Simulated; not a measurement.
# OsCd, r2SCANh: a self-consistent calculation at fixed positions

Program: an electronic-structure code (development build), plane waves with its own PAW datasets. The cell is a known structure type with other elements put in, at an estimated volume. It was generated, and needn't be a real material.

## Input

Lengths are in Å, energies in eV and positions fractional. Keys for the starting density, mixing and convergence are left out.

```yaml
crystal:
  lattice:
    - [3.23121559, 0.0, 0.0]
    - [0.0, 3.23121559, 0.0]
    - [0.0, 0.0, 3.2557838]
  atoms:
    - { symbol: Os, position: [0.0, 0.0, 0.0], spin: 2.0 }
    - { symbol: Cd, position: [0.5, 0.5, 0.5], spin: 0.0 }
kpoints:
  mp_grid: { grid: [6, 6, 6], shift: [0, 0, 0] }
magnetization:
  spin_polarized: true
scf:
  occupations: { method: fermi_dirac }
hamiltonian:
  pseudopotentials: { kind: paw }
  xc: r2scanh
basis:
  ecutwfc: 500
```

## Result

- Free energy: -19661.9852 eV per cell, -9830.9926 eV per atom (its zero depends on the PAW datasets)
- Energy extrapolated to zero smearing: -19661.9702 eV per cell
- Valence electrons: 36
- k-points at the start of the run: 40
- Spin: collinear
- Total spin moment of the cell: about 1.4 μB

Electrons near each atom are the smooth valence density's integral over a sphere (radii in Å: Os 1.40, Cd 1.40). The spheres may overlap, only waves up to 11 Å⁻¹ are summed, and the values aren't ionic charges. The spin moments are the program's own, from other spheres that don't overlap.

| Atom | Electrons | Spin moment, μB |
|---|---|---|
| Os 1 | 14.62 | 1.33 |
| Cd 2 | 19.06 | 0.01 |

Long-wave Fourier components of the smooth valence density, as its integral over the cell times exp(-iG·r), in electrons:

| h k l | d, Å | Re | Im |
|---|---|---|---|
| 0 0 1 | 3.256 | -4.37 | 0.00 |
| 0 1 0 | 3.231 | -4.37 | 0.00 |
| 1 0 0 | 3.231 | -4.37 | 0.00 |
| 0 1 1 | 2.293 | 17.2 | 0.00 |
| 0 1 -1 | 2.293 | 17.2 | 0.00 |
| 1 0 1 | 2.293 | 17.2 | 0.00 |
| 1 0 -1 | 2.293 | 17.2 | 0.00 |
| 1 1 0 | 2.285 | 17.1 | 0.00 |
| 1 -1 0 | 2.285 | 17.1 | 0.00 |
| 1 1 1 | 1.870 | -3.98 | 0.00 |
| 1 1 -1 | 1.870 | -3.98 | 0.00 |
| 1 -1 1 | 1.870 | -3.98 | 0.00 |
| 1 -1 -1 | 1.870 | -3.98 | 0.00 |
| 0 0 2 | 1.628 | 10.1 | 0.00 |

This state isn't known to be the ground state.
